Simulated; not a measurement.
# Pb2I2, r2SCAN: a self-consistent calculation at fixed positions

Program: an electronic-structure code (development build), plane waves with its own PAW datasets. The cell is a known structure type with other elements put in, at an estimated volume. It was generated, and needn't be a real material.

## Input

Lengths are in Å, energies in eV and positions fractional. Keys for the starting density, mixing and convergence are left out.

```yaml
crystal:
  lattice:
    - [3.345407, 3.172314, 0.0]
    - [3.345407, -3.172314, 0.0]
    - [1.151378, 0.0, -18.548613]
  atoms:
    - { symbol: Pb, position: [0.7213, 0.7213, 0.59435] }
    - { symbol: Pb, position: [0.2787, 0.2787, 0.40565] }
    - { symbol: I, position: [0.2379, 0.2379, 0.5655] }
    - { symbol: I, position: [0.7621, 0.7621, 0.4345] }
kpoints:
  mp_grid: { grid: [4, 4, 1], shift: [0.0, 0.0, 0.0] }
magnetization:
  spin_polarized: false
scf:
  occupations: { method: fermi_dirac }
  lower_state_search: "off"
hamiltonian:
  pseudopotentials: { kind: paw }
  xc: r2scan
basis:
  ecutwfc: 500
```

## Result

- Free energy: -38897.3101 eV per cell, -9724.3275 eV per atom (its zero depends on the PAW datasets)
- Energy extrapolated to zero smearing: -38897.2512 eV per cell
- Valence electrons: 62
- k-points at the start of the run: 7
- Spin: not polarised

Electrons near each atom are the smooth valence density's integral over a sphere (radii in Å: Pb 1.40, I 1.40). The spheres may overlap, only waves up to 11 Å⁻¹ are summed, and the values aren't ionic charges.

| Atom | Electrons |
|---|---|
| Pb 1 | 11.92 |
| Pb 2 | 11.92 |
| I 3 | 15.10 |
| I 4 | 15.10 |

Long-wave Fourier components of the smooth valence density, as its integral over the cell times exp(-iG·r), in electrons:

| h k l | d, Å | Re | Im |
|---|---|---|---|
| 0 0 1 | 18.549 | -53.4 | 0.00 |
| 0 0 2 | 9.274 | 31.3 | 0.00 |
| 0 0 3 | 6.183 | -4.90 | 0.00 |
| 0 0 4 | 4.637 | -16.9 | 0.00 |
| 1 0 0 | 4.600 | -1.67 | 0.00 |
| 0 1 0 | 4.600 | -1.67 | 0.00 |
| 1 0 1 | 4.510 | 0.51 | 0.00 |
| 0 1 1 | 4.510 | 0.51 | 0.00 |
| 1 0 -1 | 4.421 | 1.84 | 0.00 |
| 0 1 -1 | 4.421 | 1.84 | 0.00 |
| 1 0 2 | 4.192 | -0.78 | 0.00 |
| 0 1 2 | 4.192 | -0.78 | 0.00 |
| 1 0 -2 | 4.052 | 0.81 | 0.00 |
| 0 1 -2 | 4.052 | 0.81 | 0.00 |

This state isn't known to be the ground state.
